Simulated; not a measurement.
# Sm2Tl2, r2SCAN: a self-consistent calculation at fixed positions

Program: an electronic-structure code (development build), plane waves with its own PAW datasets. The cell is a known structure type with other elements put in, at an estimated volume. It was generated, and needn't be a real material.

## Input

Lengths are in Å, energies in eV and positions fractional. Keys for the starting density, mixing and convergence are left out.

```yaml
crystal:
  lattice:
    - [3.82386607, 3.82386607, 0.0]
    - [3.82386607, -3.82386607, 0.0]
    - [0.0, 0.0, 3.82386607]
  atoms:
    - { symbol: Sm, position: [0.0, 0.5, 0.5], spin: 5.0 }
    - { symbol: Sm, position: [0.5, 0.0, 0.5], spin: -5.0 }
    - { symbol: Tl, position: [0.0, 0.0, 0.0] }
    - { symbol: Tl, position: [0.5, 0.5, 0.0] }
kpoints:
  mp_grid: { grid: [4, 4, 5], shift: [0.5, 0.5, 0.0] }
magnetization:
  spin_polarized: true
scf:
  occupations: { method: cold, width: 0.255 }
hamiltonian:
  pseudopotentials: { kind: paw }
  xc: r2scan
basis:
  ecutwfc: 500
```

## Result

- Free energy: -39435.5873 eV per cell, -9858.8968 eV per atom (its zero depends on the PAW datasets)
- Energy extrapolated to zero smearing: -39435.5930 eV per cell
- Valence electrons: 58
- k-points at the start of the run: 40 (the crystal's symmetry wasn't imposed)
- Spin: collinear
- Total spin moment of the cell: about 0.0 μB

Electrons near each atom are the smooth valence density's integral over a sphere (radii in Å: Sm 1.40, Tl 1.40). The spheres may overlap, only waves up to 11 Å⁻¹ are summed, and the values aren't ionic charges. The spin moments are the program's own, from other spheres that don't overlap.

| Atom | Electrons | Spin moment, μB |
|---|---|---|
| Sm 1 | 13.75 | 5.73 |
| Sm 2 | 13.75 | -5.73 |
| Tl 3 | 11.44 | 0.00 |
| Tl 4 | 11.44 | 0.00 |

Long-wave Fourier components of the smooth valence density, as its integral over the cell times exp(-iG·r), in electrons:

| h k l | d, Å | Re | Im |
|---|---|---|---|
| 1 -1 0 | 3.824 | -3.83 | 0.00 |
| 0 0 1 | 3.824 | -3.82 | 0.00 |
| 1 1 0 | 3.824 | -3.84 | 0.00 |
| 0 2 0 | 2.704 | 27.9 | 0.00 |
| 1 -1 1 | 2.704 | 27.9 | 0.00 |
| 1 -1 -1 | 2.704 | 27.9 | 0.00 |
| 1 1 1 | 2.704 | 27.9 | 0.00 |
| 1 1 -1 | 2.704 | 27.9 | 0.00 |
| 2 0 0 | 2.704 | 27.9 | 0.00 |
| 0 2 1 | 2.208 | -3.48 | 0.00 |
| 0 2 -1 | 2.208 | -3.45 | 0.00 |
| 2 0 1 | 2.208 | -3.48 | 0.00 |
| 2 0 -1 | 2.208 | -3.45 | 0.00 |
| 2 -2 0 | 1.912 | 16.5 | 0.00 |

This state isn't known to be the ground state. An open f shell has many self-consistent states, and a run often ends in a higher one.
